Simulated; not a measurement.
# P8Ba6, a composed functional: a self-consistent calculation at fixed positions

Program: an electronic-structure code (development build), plane waves with its own PAW datasets. The cell is strained, with displaced atoms. It was generated, and needn't be a real material.

## Input

Lengths are in Å, energies in eV and positions fractional. Keys for the starting density, mixing and convergence are left out.

```yaml
crystal:
  lattice:
    - [-7.383547, 0.028153, 3.019995]
    - [0.046164, -0.008784, 6.151467]
    - [-0.016881, 9.112787, 3.062711]
  atoms:
    - { symbol: P, position: [0.303457, 0.466198, 0.852926] }
    - { symbol: P, position: [0.686465, 0.581227, 0.159053] }
    - { symbol: P, position: [0.201194, 0.979765, 0.377133] }
    - { symbol: P, position: [0.787176, 0.539206, 0.659564] }
    - { symbol: P, position: [0.868093, 0.824396, 0.019221] }
    - { symbol: P, position: [0.136963, 0.672492, 0.981415] }
    - { symbol: P, position: [0.68787, 0.921442, 0.495552] }
    - { symbol: P, position: [0.346752, 0.07045, 0.492265] }
    - { symbol: Ba, position: [0.533657, 0.169766, 0.169641] }
    - { symbol: Ba, position: [0.499481, 0.820134, 0.859092] }
    - { symbol: Ba, position: [0.974665, 0.938386, 0.665395] }
    - { symbol: Ba, position: [0.981452, 0.601398, 0.346241] }
    - { symbol: Ba, position: [0.010944, 0.203372, 0.996787] }
    - { symbol: Ba, position: [0.496669, 0.521757, 0.49525] }
kpoints:
  mp_grid: { grid: [3, 4, 2], shift: [0.5, 0.0, 0.0] }
magnetization:
  spin_polarized: false
scf:
  occupations: { method: fermi_dirac, width: 0.0249 }
  lower_state_search: "off"
hamiltonian:
  pseudopotentials: { kind: paw }
  xc: { exchange: { pbe: 0.78, rpw86: 0.22 }, correlation: pbe }
basis:
  ecutwfc: 420
```

## Result

- Free energy: -41851.1811 eV per cell, -2989.3701 eV per atom (its zero depends on the PAW datasets)
- Energy extrapolated to zero smearing: -41851.1811 eV per cell
- Valence electrons: 100
- k-points at the start of the run: 14
- Spin: not polarised

Electrons near each atom are the smooth valence density's integral over a sphere (radii in Å: P 1.39, Ba 1.40). The spheres may overlap, only waves up to 11 Å⁻¹ are summed, and the values aren't ionic charges.

| Atom | Electrons |
|---|---|
| P 1 | 4.69 |
| P 2 | 4.44 |
| P 3 | 4.78 |
| P 4 | 4.53 |
| P 5 | 4.85 |
| P 6 | 5.11 |
| P 7 | 4.57 |
| P 8 | 4.75 |
| Ba 9 | 7.39 |
| Ba 10 | 7.40 |
| Ba 11 | 7.42 |
| Ba 12 | 7.42 |
| Ba 13 | 7.41 |
| Ba 14 | 7.44 |

Long-wave Fourier components of the smooth valence density, as its integral over the cell times exp(-iG·r), in electrons:

| h k l | d, Å | Re | Im |
|---|---|---|---|
| 0 0 1 | 9.117 | -0.28 | -0.53 |
| 1 0 0 | 7.406 | 0.79 | 3.52 |
| 1 0 1 | 5.773 | 6.38 | 0.71 |
| 1 0 -1 | 5.724 | 2.66 | -2.29 |
| 0 1 0 | 5.459 | 1.78 | 10.7 |
| 0 1 1 | 5.441 | -6.38 | -0.99 |
| 1 1 1 | 5.399 | 2.96 | 8.46 |
| 1 1 0 | 5.396 | -2.82 | 0.41 |
| 0 0 2 | 4.558 | 11.8 | 2.65 |
| 0 1 -1 | 4.174 | 6.05 | -5.37 |
| 0 1 2 | 4.150 | -5.44 | -4.13 |
| 1 1 2 | 4.140 | 7.23 | -8.21 |
| 1 1 -1 | 4.137 | -4.71 | -5.74 |
| 1 0 2 | 3.897 | 13.0 | -3.42 |

This state isn't known to be the ground state.
